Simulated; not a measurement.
# BaFeO3, r2SCAN: a self-consistent calculation at fixed positions

Program: an electronic-structure code (development build), plane waves with its own PAW datasets. The cell is a known structure type with other elements put in, at an estimated volume. It was generated, and needn't be a real material.

## Input

Lengths are in Å, energies in eV and positions fractional. Keys for the starting density, mixing and convergence are left out.

```yaml
crystal:
  lattice:
    - [3.90273551, 0.0, 0.0]
    - [0.0, 3.90273551, 0.0]
    - [0.0, 0.0, 3.92049386]
  atoms:
    - { symbol: Ba, position: [0.0, 0.0, 0.0] }
    - { symbol: Fe, position: [0.5, 0.5, 0.482] }
    - { symbol: O, position: [0.5, 0.5, 0.016] }
    - { symbol: O, position: [0.5, 0.0, 0.515] }
    - { symbol: O, position: [0.0, 0.5, 0.515] }
kpoints:
  mp_grid: { grid: [5, 5, 5], shift: [0.5, 0.5, 0.0] }
magnetization:
  spin_polarized: false
scf:
  occupations: { method: gaussian, width: 0.0535 }
  lower_state_search: "off"
hamiltonian:
  pseudopotentials: { kind: paw }
  xc: r2scan
basis:
  ecutwfc: 500
```

## Result

- Free energy: -12157.5034 eV per cell, -2431.5007 eV per atom (its zero depends on the PAW datasets)
- Energy extrapolated to zero smearing: -12157.4944 eV per cell
- Valence electrons: 44
- k-points at the start of the run: 18
- Spin: not polarised

Electrons near each atom are the smooth valence density's integral over a sphere (radii in Å: Ba 1.40, Fe 1.40, O 0.95). The spheres may overlap, only waves up to 11 Å⁻¹ are summed, and the values aren't ionic charges.

| Atom | Electrons |
|---|---|
| Ba 1 | 7.46 |
| Fe 2 | 16.53 |
| O 3 | 5.69 |
| O 4 | 5.67 |
| O 5 | 5.67 |

Long-wave Fourier components of the smooth valence density, as the integral over the cell of the density times exp(-iG·r), in electrons:

| h k l | d, Å | Re | Im |
|---|---|---|---|
| 0 0 1 | 3.921 | -12.6 | -1.00 |
| 0 1 0 | 3.903 | -12.6 | 0.00 |
| 1 0 0 | 3.903 | -12.6 | 0.00 |
| 0 1 1 | 2.766 | 9.31 | 1.66 |
| 0 1 -1 | 2.766 | 9.31 | -1.66 |
| 1 0 1 | 2.766 | 9.31 | 1.66 |
| 1 0 -1 | 2.766 | 9.31 | -1.66 |
| 1 1 0 | 2.760 | 9.34 | 0.00 |
| 1 -1 0 | 2.760 | 9.34 | 0.00 |
| 1 1 1 | 2.257 | 2.90 | -2.11 |
| 1 1 -1 | 2.257 | 2.90 | 2.11 |
| 1 -1 1 | 2.257 | 2.90 | -2.11 |
| 1 -1 -1 | 2.257 | 2.90 | 2.11 |
| 0 0 2 | 1.960 | 17.4 | 0.15 |

This state isn't known to be the ground state. Spin polarisation was switched off, and a magnetic state may lie much lower.
